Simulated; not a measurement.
# ScMn4Al8, r2SCAN +U: a self-consistent calculation at fixed positions

Program: an electronic-structure code (development build), plane waves with its own PAW datasets. The cell is strained, with displaced atoms. It was generated, and needn't be a real material.

## Input

Lengths are in Å, energies in eV and positions fractional. Keys for the starting density, mixing and convergence are left out.

```yaml
crystal:
  lattice:
    - [-0.058904, 0.071891, 4.884296]
    - [4.279534, -4.308171, 2.328822]
    - [4.340168, 4.3099, -2.430895]
  atoms:
    - { symbol: Sc, position: [0.007798, 0.999203, 0.007846] }
    - { symbol: Mn, position: [0.4957, 0.00483, 0.499002] }
    - { symbol: Mn, position: [0.493335, 0.497702, 0.001207] }
    - { symbol: Mn, position: [0.007631, 0.999273, 0.499267] }
    - { symbol: Mn, position: [0.014645, 0.496266, 0.006256] }
    - { symbol: Al, position: [0.506633, 0.784119, 0.795466] }
    - { symbol: Al, position: [0.280579, 0.21222, 0.78429] }
    - { symbol: Al, position: [0.496359, 0.21089, 0.219519] }
    - { symbol: Al, position: [0.729261, 0.78197, 0.222601] }
    - { symbol: Al, position: [0.997167, 0.344594, 0.34612] }
    - { symbol: Al, position: [0.325922, 0.661333, 0.340832] }
    - { symbol: Al, position: [0.996901, 0.670719, 0.657413] }
    - { symbol: Al, position: [0.668, 0.333392, 0.663868] }
kpoints:
  mp_grid: { grid: [4, 3, 3], shift: [0.5, 0.0, 0.0] }
magnetization:
  spin_polarized: false
scf:
  occupations: { method: fermi_dirac }
  lower_state_search: "off"
hamiltonian:
  pseudopotentials: { kind: paw }
  xc: r2scan
  hubbard:
    projectors: all-electron-ortho-atomic
    sites: [{ species: Mn, l: d, u: 6.94, j: 0.89 }]
basis:
  ecutwfc: 500
```

## Result

- Free energy: -22059.3220 eV per cell, -1696.8709 eV per atom (its zero depends on the PAW datasets)
- Energy extrapolated to zero smearing: -22059.2528 eV per cell
- Valence electrons: 95
- k-points at the start of the run: 18
- Spin: not polarised

Electrons near each atom are the smooth valence density's integral over a sphere (radii in Å: Sc 1.40, Mn 1.40, Al 1.40). The spheres may overlap, only waves up to 11 Å⁻¹ are summed, and the values aren't ionic charges.

| Atom | Electrons |
|---|---|
| Sc 1 | 9.57 |
| Mn 2 | 15.02 |
| Mn 3 | 14.97 |
| Mn 4 | 15.05 |
| Mn 5 | 14.99 |
| Al 6 | 2.53 |
| Al 7 | 2.60 |
| Al 8 | 2.60 |
| Al 9 | 2.60 |
| Al 10 | 2.35 |
| Al 11 | 2.39 |
| Al 12 | 2.35 |
| Al 13 | 2.34 |

Eigenvalues of the Hubbard occupation matrices (for one spin):

- Mn 2 3d: 0.15 0.22 0.86 0.87 0.88
- Mn 3 3d: 0.15 0.18 0.86 0.88 0.90
- Mn 4 3d: 0.12 0.24 0.87 0.87 0.88
- Mn 5 3d: 0.10 0.26 0.86 0.87 0.88

Long-wave Fourier components of the smooth valence density, as its integral over the cell times exp(-iG·r), in electrons:

| h k l | d, Å | Re | Im |
|---|---|---|---|
| 0 0 1 | 6.121 | 6.67 | -1.26 |
| 0 1 0 | 6.115 | 7.00 | -0.73 |
| 0 1 -1 | 4.344 | -40.1 | -0.23 |
| 1 0 0 | 4.310 | 6.29 | -2.96 |
| 0 1 1 | 4.309 | -39.8 | 0.08 |
| 1 0 -1 | 4.292 | 5.97 | -0.31 |
| 1 1 0 | 4.205 | 5.86 | 0.88 |
| 1 1 -1 | 4.204 | 5.80 | 1.39 |
| 1 -1 0 | 3.092 | 6.24 | -0.10 |
| 1 -1 -1 | 3.079 | 6.31 | 2.30 |
| 0 0 2 | 3.061 | 45.6 | -1.22 |
| 1 0 1 | 3.060 | 5.90 | -1.63 |
| 0 2 0 | 3.058 | 45.5 | 0.28 |
| 1 0 -2 | 3.041 | 6.14 | -1.14 |

A later search on this cell and these settings reached a lower state, so the state above isn't the ground state.
